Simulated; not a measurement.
# Pd10In6, PBE: a self-consistent calculation at fixed positions

Program: an electronic-structure code (development build), plane waves with its own PAW datasets. The cell matches entry 1539292 of the Crystallography Open Database, at 1.013 times its volume per atom.

## Input

Lengths are in Å, energies in eV and positions fractional. Keys for the starting density, mixing and convergence are left out.

```yaml
crystal:
  lattice:
    - [11.067951, 0.0, 0.0]
    - [0.0, 5.624367, 0.0]
    - [0.0, 0.0, 4.257445]
  atoms:
    - { symbol: Pd, position: [0.23, 0.09, 0.0] }
    - { symbol: Pd, position: [0.77, 0.91, 0.0] }
    - { symbol: Pd, position: [0.73, 0.41, 0.0] }
    - { symbol: Pd, position: [0.27, 0.59, 0.0] }
    - { symbol: In, position: [0.15, 0.34, 0.5] }
    - { symbol: In, position: [0.85, 0.66, 0.5] }
    - { symbol: In, position: [0.65, 0.16, 0.5] }
    - { symbol: In, position: [0.35, 0.84, 0.5] }
    - { symbol: Pd, position: [0.0, 0.5, 0.0] }
    - { symbol: Pd, position: [0.5, 0.0, 0.0] }
    - { symbol: Pd, position: [0.39, 0.32, 0.5] }
    - { symbol: Pd, position: [0.61, 0.68, 0.5] }
    - { symbol: Pd, position: [0.89, 0.18, 0.5] }
    - { symbol: Pd, position: [0.11, 0.82, 0.5] }
    - { symbol: In, position: [0.0, 0.0, 0.0] }
    - { symbol: In, position: [0.5, 0.5, 0.0] }
kpoints:
  mp_grid: { grid: [2, 3, 4], shift: [0.0, 0.5, 0.5] }
magnetization:
  spin_polarized: false
scf:
  occupations: { method: fermi_dirac }
  lower_state_search: "off"
hamiltonian:
  pseudopotentials: { kind: paw }
  xc: pbe
basis:
  ecutwfc: 420
```

## Result

- Free energy: -103323.2004 eV per cell, -6457.7000 eV per atom (its zero depends on the PAW datasets)
- Energy extrapolated to zero smearing: -103323.0908 eV per cell
- Valence electrons: 258
- k-points at the start of the run: 8
- Spin: not polarised

Electrons near each atom are the smooth valence density's integral over a sphere (radii in Å: Pd 1.40, In 1.40). The spheres may overlap, only waves up to 11 Å⁻¹ are summed, and the values aren't ionic charges.

| Atom | Electrons |
|---|---|
| Pd 1 | 17.39 |
| Pd 2 | 17.39 |
| Pd 3 | 17.39 |
| Pd 4 | 17.39 |
| In 5 | 11.63 |
| In 6 | 11.63 |
| In 7 | 11.63 |
| In 8 | 11.63 |
| Pd 9 | 17.27 |
| Pd 10 | 17.27 |
| Pd 11 | 17.39 |
| Pd 12 | 17.39 |
| Pd 13 | 17.39 |
| Pd 14 | 17.39 |
| In 15 | 11.80 |
| In 16 | 11.80 |

Long-wave Fourier components of the smooth valence density, as its integral over the cell times exp(-iG·r), in electrons:

| h k l | d, Å | Re | Im |
|---|---|---|---|
| 2 0 0 | 5.534 | -9.46 | 0.00 |
| 1 1 0 | 5.014 | 3.67 | 0.00 |
| 1 -1 0 | 5.014 | 3.67 | 0.00 |
| 0 0 1 | 4.257 | 9.63 | 0.00 |
| 2 1 0 | 3.945 | 12.4 | 0.00 |
| 2 -1 0 | 3.945 | -12.4 | 0.00 |
| 2 0 1 | 3.374 | -6.44 | 0.00 |
| 2 0 -1 | 3.374 | -6.44 | 0.00 |
| 1 1 1 | 3.245 | -9.44 | 0.00 |
| 1 1 -1 | 3.245 | -9.44 | 0.00 |
| 1 -1 1 | 3.245 | -9.44 | 0.00 |
| 1 -1 -1 | 3.245 | -9.44 | 0.00 |
| 3 1 0 | 3.085 | -17.3 | 0.00 |
| 3 -1 0 | 3.085 | -17.3 | 0.00 |

This state isn't known to be the ground state.
